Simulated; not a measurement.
# SZn, PBEsol: a self-consistent calculation at fixed positions

Program: an electronic-structure code (development build), plane waves with its own PAW datasets. The cell is a known structure type with other elements put in, at an estimated volume. It was generated, and needn't be a real material.

## Input

Lengths are in Å, energies in eV and positions fractional. Keys for the starting density, mixing and convergence are left out.

```yaml
crystal:
  lattice:
    - [3.278767, 0.0, 0.0]
    - [0.0, 3.278767, 0.0]
    - [0.0, 0.0, 3.278767]
  atoms:
    - { symbol: S, position: [0.0, 0.0, 0.0] }
    - { symbol: Zn, position: [0.5, 0.5, 0.5] }
kpoints:
  mp_grid: { grid: [6, 6, 6], shift: [0.0, 0.0, 0.0] }
magnetization:
  spin_polarized: false
scf:
  occupations: { method: gaussian, width: 0.0101 }
  lower_state_search: "off"
hamiltonian:
  pseudopotentials: { kind: paw }
  xc: pbesol
basis:
  ecutwfc: 420
```

## Result

- Free energy: -4165.4573 eV per cell, -2082.7286 eV per atom (its zero depends on the PAW datasets)
- Energy extrapolated to zero smearing: -4165.4568 eV per cell
- Valence electrons: 18
- k-points at the start of the run: 20
- Spin: not polarised

Electrons near each atom are the smooth valence density's integral over a sphere (radii in Å: S 1.32, Zn 1.40). The spheres may overlap, only waves up to 11 Å⁻¹ are summed, and the values aren't ionic charges.

| Atom | Electrons |
|---|---|
| S 1 | 5.11 |
| Zn 2 | 10.79 |

Long-wave Fourier components of the smooth valence density, as its integral over the cell times exp(-iG·r), in electrons:

| h k l | d, Å | Re | Im |
|---|---|---|---|
| 0 0 1 | 3.279 | -5.76 | 0.00 |
| 0 1 0 | 3.279 | -5.76 | 0.00 |
| 1 0 0 | 3.279 | -5.76 | 0.00 |
| 0 1 1 | 2.318 | 8.54 | 0.00 |
| 0 1 -1 | 2.318 | 8.54 | 0.00 |
| 1 0 1 | 2.318 | 8.54 | 0.00 |
| 1 0 -1 | 2.318 | 8.54 | 0.00 |
| 1 1 0 | 2.318 | 8.54 | 0.00 |
| 1 -1 0 | 2.318 | 8.54 | 0.00 |
| 1 1 1 | 1.893 | -5.58 | 0.00 |
| 1 1 -1 | 1.893 | -5.58 | 0.00 |
| 1 -1 1 | 1.893 | -5.58 | 0.00 |
| 1 -1 -1 | 1.893 | -5.58 | 0.00 |
| 0 0 2 | 1.639 | 5.53 | 0.00 |

This state isn't known to be the ground state.
